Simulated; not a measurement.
# Ga4SrSn, PBEsol with spin-orbit coupling: a self-consistent calculation at fixed positions

Program: an electronic-structure code (development build), plane waves with its own PAW datasets. The cell is a crystal's, with a point defect. It was generated, and needn't be a real material.

## Input

Lengths are in Å, energies in eV and positions fractional. Keys for the starting density, mixing and convergence are left out.

```yaml
crystal:
  lattice:
    - [-0.077924, 4.901323, -0.045692]
    - [4.759132, -0.077924, -0.087154]
    - [2.456728, 2.47258, -6.175294]
  atoms:
    - { symbol: Ga, position: [0.742448, 0.259131, 0.502091] }
    - { symbol: Ga, position: [0.248848, 0.759977, 0.502791] }
    - { symbol: Sr, position: [0.996674, 0.992984, 0.993426] }
    - { symbol: Ga, position: [0.380623, 0.399097, 0.22565] }
    - { symbol: Ga, position: [0.617831, 0.607186, 0.790485] }
    - { symbol: Sn, position: [0.740984, 0.690314, 0.455068] }
kpoints:
  mp_grid: { grid: [4, 4, 3], shift: [0.5, 0.0, 0.5] }
magnetization:
  noncollinear: true
  spin_orbit: true
scf:
  occupations: { method: gaussian, width: 0.0191 }
hamiltonian:
  pseudopotentials: { kind: paw_fr }
  xc: pbesol
basis:
  ecutwfc: 420
```

## Result

- Free energy: -24411.3977 eV per cell, -4068.5663 eV per atom (its zero depends on the PAW datasets)
- Energy extrapolated to zero smearing: -24411.3971 eV per cell
- Valence electrons: 76
- k-points at the start of the run: 24
- Spin: spinor wavefunctions, with every site's spin moment under 0.01 μB

Electrons near each atom are the smooth valence density's integral over a sphere (radii in Å: Ga 1.40, Sr 1.40, Sn 1.40). The spheres may overlap, only waves up to 11 Å⁻¹ are summed, and the values aren't ionic charges.

| Atom | Electrons |
|---|---|
| Ga 1 | 12.64 |
| Ga 2 | 12.08 |
| Sr 3 | 8.05 |
| Ga 4 | 11.82 |
| Ga 5 | 12.37 |
| Sn 6 | 13.40 |

Long-wave Fourier components of the smooth valence density, as its integral over the cell times exp(-iG·r), in electrons:

| h k l | d, Å | Re | Im |
|---|---|---|---|
| 0 0 1 | 6.105 | -22.3 | -2.94 |
| 1 0 1 | 4.578 | -6.93 | -8.93 |
| 1 0 0 | 4.515 | -10.3 | 10.8 |
| 0 1 1 | 4.488 | -3.30 | -6.74 |
| 0 1 0 | 4.375 | -14.3 | 10.5 |
| 1 -1 0 | 3.469 | 14.1 | -4.24 |
| 1 1 1 | 3.357 | 11.9 | 6.12 |
| 1 0 2 | 3.162 | 6.90 | 6.67 |
| 0 1 2 | 3.151 | 7.01 | 4.45 |
| 1 0 -1 | 3.100 | 12.7 | -7.69 |
| 0 0 2 | 3.052 | 13.1 | 6.00 |
| 0 1 -1 | 3.036 | 13.4 | -7.90 |
| 1 -1 -1 | 3.034 | 18.0 | 6.44 |
| 1 -1 1 | 2.999 | 19.7 | 1.55 |

This state isn't known to be the ground state.
